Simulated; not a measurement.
# Ru2W2N8, BLYP: a self-consistent calculation at fixed positions

Program: an electronic-structure code (development build), plane waves with its own PAW datasets. The cell is a known structure type with other elements put in, at an estimated volume. It was generated, and needn't be a real material.

## Input

Lengths are in Å, energies in eV and positions fractional. Keys for the starting density, mixing and convergence are left out.

```yaml
crystal:
  lattice:
    - [4.75579244, 0.0, 0.0]
    - [0.0, 5.75699005, 0.0]
    - [-0.081168, 0.0, 5.00036897]
  atoms:
    - { symbol: Ru, position: [0.5, 0.675, 0.25] }
    - { symbol: Ru, position: [0.5, 0.325, 0.75] }
    - { symbol: W, position: [0.0, 0.1818, 0.25] }
    - { symbol: W, position: [0.0, 0.8182, 0.75] }
    - { symbol: "N", position: [0.22, 0.106, 0.935] }
    - { symbol: "N", position: [0.78, 0.106, 0.565] }
    - { symbol: "N", position: [0.78, 0.894, 0.065] }
    - { symbol: "N", position: [0.22, 0.894, 0.435] }
    - { symbol: "N", position: [0.255, 0.377, 0.401] }
    - { symbol: "N", position: [0.745, 0.377, 0.099] }
    - { symbol: "N", position: [0.745, 0.623, 0.599] }
    - { symbol: "N", position: [0.255, 0.623, 0.901] }
kpoints:
  mp_grid: { grid: [4, 3, 4], shift: [0.0, 0.0, 0.5] }
magnetization:
  spin_polarized: false
scf:
  occupations: { method: cold, width: 0.0236 }
  lower_state_search: "off"
hamiltonian:
  pseudopotentials: { kind: paw }
  xc: blyp
basis:
  ecutwfc: 420
```

## Result

- Free energy: -35679.5538 eV per cell, -2973.2961 eV per atom (its zero depends on the PAW datasets)
- Energy extrapolated to zero smearing: -35679.5535 eV per cell
- Valence electrons: 100
- k-points at the start of the run: 16
- Spin: not polarised

Electrons near each atom are the smooth valence density's integral over a sphere (radii in Å: Ru 1.40, W 1.40, N 1.02). The spheres may overlap, only waves up to 11 Å⁻¹ are summed, and the values aren't ionic charges.

| Atom | Electrons |
|---|---|
| Ru 1 | 15.16 |
| Ru 2 | 15.16 |
| W 3 | 13.67 |
| W 4 | 13.67 |
| N 5 | 4.89 |
| N 6 | 4.89 |
| N 7 | 4.89 |
| N 8 | 4.89 |
| N 9 | 4.98 |
| N 10 | 4.98 |
| N 11 | 4.98 |
| N 12 | 4.98 |

Long-wave Fourier components of the smooth valence density, as its integral over the cell times exp(-iG·r), in electrons:

| h k l | d, Å | Re | Im |
|---|---|---|---|
| 0 1 0 | 5.757 | -1.65 | 0.00 |
| 1 0 0 | 4.755 | -1.90 | 0.00 |
| 0 1 1 | 3.775 | 1.21 | 0.00 |
| 0 1 -1 | 3.775 | -1.21 | 0.00 |
| 1 1 0 | 3.666 | 19.8 | 0.00 |
| 1 -1 0 | 3.666 | 19.8 | 0.00 |
| 1 1 -1 | 2.974 | 29.2 | 0.00 |
| 1 -1 -1 | 2.974 | -29.2 | 0.00 |
| 1 1 1 | 2.939 | -28.5 | 0.00 |
| 1 -1 1 | 2.939 | 28.5 | 0.00 |
| 0 2 0 | 2.878 | -16.5 | 0.00 |
| 0 0 2 | 2.500 | -15.9 | 0.00 |
| 0 2 1 | 2.495 | -10.4 | 0.00 |
| 0 2 -1 | 2.495 | 10.4 | 0.00 |

This state isn't known to be the ground state.
